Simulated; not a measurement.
# CuEuO2, a composed functional: a self-consistent calculation at fixed positions

Program: an electronic-structure code (development build), plane waves with its own PAW datasets. The cell matches entry 9008173 of the Crystallography Open Database, at 0.987 times its volume per atom.

## Input

Lengths are in Å, energies in eV and positions fractional. Keys for the starting density, mixing and convergence are left out.

```yaml
crystal:
  lattice:
    - [1.80708, 3.129953, 0.0]
    - [-1.80708, 3.129953, 0.0]
    - [0.0, -2.086635, 5.665172]
  atoms:
    - { symbol: Cu, position: [0.0, 0.0, 0.0], spin: 1.0 }
    - { symbol: Eu, position: [0.5, 0.5, 0.5], spin: 7.0 }
    - { symbol: O, position: [0.108, 0.108, 0.324], spin: 0.0 }
    - { symbol: O, position: [0.892, 0.892, 0.676], spin: 0.0 }
kpoints:
  mp_grid: { grid: [6, 6, 3], shift: [0, 0, 0] }
magnetization:
  spin_polarized: true
scf:
  occupations: { method: fermi_dirac }
hamiltonian:
  pseudopotentials: { kind: paw }
  xc:
    exchange: pbe
    correlation: pbe
    exx: { coeff: 0.485, omega: 0.223 }
basis:
  ecutwfc: 420
```

## Result

- Free energy: -16532.4663 eV per cell, -4133.1166 eV per atom (its zero depends on the PAW datasets)
- Energy extrapolated to zero smearing: -16532.4663 eV per cell
- Valence electrons: 48
- k-points at the start of the run: 34
- Spin: collinear
- Total spin moment of the cell: about 6.0 μB

Electrons near each atom are the smooth valence density's integral over a sphere (radii in Å: Cu 1.40, Eu 1.40, O 0.95). The spheres may overlap, only waves up to 11 Å⁻¹ are summed, and the values aren't ionic charges. The spin moments are the program's own, from other spheres that don't overlap.

| Atom | Electrons | Spin moment, μB |
|---|---|---|
| Cu 1 | 19.05 | 0.00 |
| Eu 2 | 14.67 | 5.91 |
| O 3 | 5.81 | -0.03 |
| O 4 | 5.81 | -0.03 |

Long-wave Fourier components of the smooth valence density, as its integral over the cell times exp(-iG·r), in electrons:

| h k l | d, Å | Re | Im |
|---|---|---|---|
| 0 0 1 | 5.665 | -1.56 | 0.00 |
| 0 1 0 | 3.078 | 12.3 | 0.00 |
| 1 0 0 | 3.078 | 12.3 | 0.00 |
| 1 1 -1 | 3.078 | 12.3 | 0.00 |
| 0 1 -1 | 2.937 | 25.7 | 0.00 |
| 1 1 0 | 2.937 | 25.7 | 0.00 |
| 1 0 -1 | 2.937 | 25.7 | 0.00 |
| 0 0 2 | 2.833 | 18.1 | 0.00 |
| 0 1 1 | 2.520 | 14.1 | 0.00 |
| 1 0 1 | 2.520 | 14.1 | 0.00 |
| 1 1 -2 | 2.520 | 14.1 | 0.00 |
| 1 1 1 | 2.303 | -1.59 | 0.00 |
| 0 1 -2 | 2.303 | -1.59 | 0.00 |
| 1 0 -2 | 2.303 | -1.59 | 0.00 |

This state isn't known to be the ground state.
